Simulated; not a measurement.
# As2Zn2O8, r2SCAN: a self-consistent calculation at fixed positions

Program: an electronic-structure code (development build), plane waves with its own PAW datasets. The cell is a known structure type with other elements put in, at an estimated volume. It was generated, and needn't be a real material.

## Input

Lengths are in Å, energies in eV and positions fractional. Keys for the starting density, mixing and convergence are left out.

```yaml
crystal:
  lattice:
    - [2.59511, 3.852981, 0.0]
    - [2.59511, -3.852981, 0.0]
    - [0.0, 0.0, -6.802605]
  atoms:
    - { symbol: As, position: [0.358, 0.642, 0.75] }
    - { symbol: As, position: [0.642, 0.358, 0.25] }
    - { symbol: Zn, position: [0.0, 0.0, 0.0] }
    - { symbol: Zn, position: [0.0, 0.0, 0.5] }
    - { symbol: O, position: [0.706, 0.766, 0.75] }
    - { symbol: O, position: [0.294, 0.234, 0.25] }
    - { symbol: O, position: [0.766, 0.706, 0.25] }
    - { symbol: O, position: [0.234, 0.294, 0.75] }
    - { symbol: O, position: [0.246, 0.754, 0.93] }
    - { symbol: O, position: [0.754, 0.246, 0.43] }
    - { symbol: O, position: [0.754, 0.246, 0.07] }
    - { symbol: O, position: [0.246, 0.754, 0.57] }
kpoints:
  mp_grid: { grid: [4, 4, 3], shift: [0.0, 0.0, 0.5] }
magnetization:
  spin_polarized: false
scf:
  occupations: { method: fermi_dirac }
  lower_state_search: "off"
hamiltonian:
  pseudopotentials: { kind: paw }
  xc: r2scan
basis:
  ecutwfc: 500
```

## Result

- Free energy: -20913.6367 eV per cell, -1742.8031 eV per atom (its zero depends on the PAW datasets)
- Energy extrapolated to zero smearing: -20913.4795 eV per cell
- Valence electrons: 102
- k-points at the start of the run: 14
- Spin: not polarised

Electrons near each atom are the smooth valence density's integral over a sphere (radii in Å: As 1.40, Zn 1.40, O 0.95). The spheres may overlap, only waves up to 11 Å⁻¹ are summed, and the values aren't ionic charges.

| Atom | Electrons |
|---|---|
| As 1 | 20.41 |
| As 2 | 20.41 |
| Zn 3 | 11.43 |
| Zn 4 | 11.43 |
| O 5 | 6.07 |
| O 6 | 6.07 |
| O 7 | 6.07 |
| O 8 | 6.07 |
| O 9 | 6.06 |
| O 10 | 6.06 |
| O 11 | 6.06 |
| O 12 | 6.06 |

Long-wave Fourier components of the smooth valence density, as its integral over the cell times exp(-iG·r), in electrons:

| h k l | d, Å | Re | Im |
|---|---|---|---|
| 0 1 0 | 4.305 | 3.41 | 0.00 |
| 1 0 0 | 4.305 | 3.41 | 0.00 |
| 1 -1 0 | 3.853 | 12.3 | 0.00 |
| 0 1 1 | 3.638 | -25.7 | 0.00 |
| 0 1 -1 | 3.638 | 25.7 | 0.00 |
| 1 0 1 | 3.638 | 25.7 | 0.00 |
| 1 0 -1 | 3.638 | -25.7 | 0.00 |
| 0 0 2 | 3.401 | -10.4 | 0.00 |
| 1 -1 1 | 3.353 | -27.0 | 0.00 |
| 1 -1 -1 | 3.353 | 27.0 | 0.00 |
| 0 1 2 | 2.669 | 28.9 | 0.00 |
| 0 1 -2 | 2.669 | 28.9 | 0.00 |
| 1 0 2 | 2.669 | 28.9 | 0.00 |
| 1 0 -2 | 2.669 | 28.9 | 0.00 |

This state isn't known to be the ground state.
